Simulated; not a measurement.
# O2S2La2Cu2, r2SCAN +U: a self-consistent calculation at fixed positions

Program: an electronic-structure code (development build), plane waves with its own PAW datasets. The cell matches entry 1532334 of the Crystallography Open Database, at 0.979 times its volume per atom.

## Input

Lengths are in Å, energies in eV and positions fractional. Keys for the starting density, mixing and convergence are left out.

```yaml
crystal:
  lattice:
    - [3.96736345, 0.0, 0.0]
    - [0.0, 3.96736345, 0.0]
    - [0.0, 0.0, 8.45586249]
  atoms:
    - { symbol: O, position: [0.25, 0.75, 0.0] }
    - { symbol: O, position: [0.75, 0.25, 0.0] }
    - { symbol: S, position: [0.25, 0.25, 0.661] }
    - { symbol: S, position: [0.75, 0.75, 0.339] }
    - { symbol: La, position: [0.25, 0.25, 0.1478] }
    - { symbol: La, position: [0.75, 0.75, 0.8522] }
    - { symbol: Cu, position: [0.25, 0.75, 0.5] }
    - { symbol: Cu, position: [0.75, 0.25, 0.5] }
kpoints:
  mp_grid: { grid: [5, 5, 2], shift: [0.5, 0.5, 0.0] }
magnetization:
  spin_polarized: true
scf:
  occupations: { method: gaussian, width: 0.0436 }
hamiltonian:
  pseudopotentials: { kind: paw }
  xc: r2scan
  hubbard:
    projectors: all-electron-ortho-atomic
    sites: [{ species: Cu, l: d, u_eff: 5.77 }]
basis:
  ecutwfc: 500
```

## Result

- Free energy: -28752.7308 eV per cell, -3594.0913 eV per atom (its zero depends on the PAW datasets)
- Energy extrapolated to zero smearing: -28752.7308 eV per cell
- Valence electrons: 84
- k-points at the start of the run: 12
- Spin: collinear, with every site's spin moment under 0.01 μB

Electrons near each atom are the smooth valence density's integral over a sphere (radii in Å: O 0.95, S 1.32, La 1.40, Cu 1.40). The spheres may overlap, only waves up to 11 Å⁻¹ are summed, and the values aren't ionic charges.

| Atom | Electrons |
|---|---|
| O 1 | 5.78 |
| O 2 | 5.78 |
| S 3 | 5.49 |
| S 4 | 5.49 |
| La 5 | 8.31 |
| La 6 | 8.31 |
| Cu 7 | 18.68 |
| Cu 8 | 18.68 |

Long-wave Fourier components of the smooth valence density, as its integral over the cell times exp(-iG·r), in electrons:

| h k l | d, Å | Re | Im |
|---|---|---|---|
| 0 0 1 | 8.456 | -19.3 | 0.00 |
| 0 0 2 | 4.228 | 36.6 | 0.00 |
| 0 1 1 | 3.592 | -2.50 | 0.00 |
| 0 1 -1 | 3.592 | 2.50 | 0.00 |
| 1 0 1 | 3.592 | -2.50 | 0.00 |
| 1 0 -1 | 3.592 | 2.50 | 0.00 |
| 0 1 2 | 2.893 | -11.7 | 0.00 |
| 0 1 -2 | 2.893 | 11.7 | 0.00 |
| 1 0 2 | 2.893 | -11.7 | 0.00 |
| 1 0 -2 | 2.893 | 11.7 | 0.00 |
| 0 0 3 | 2.819 | -21.8 | 0.00 |
| 1 1 0 | 2.805 | 25.3 | 0.00 |
| 1 -1 0 | 2.805 | -25.3 | 0.00 |
| 1 1 1 | 2.663 | -20.9 | 0.00 |

This state isn't known to be the ground state.
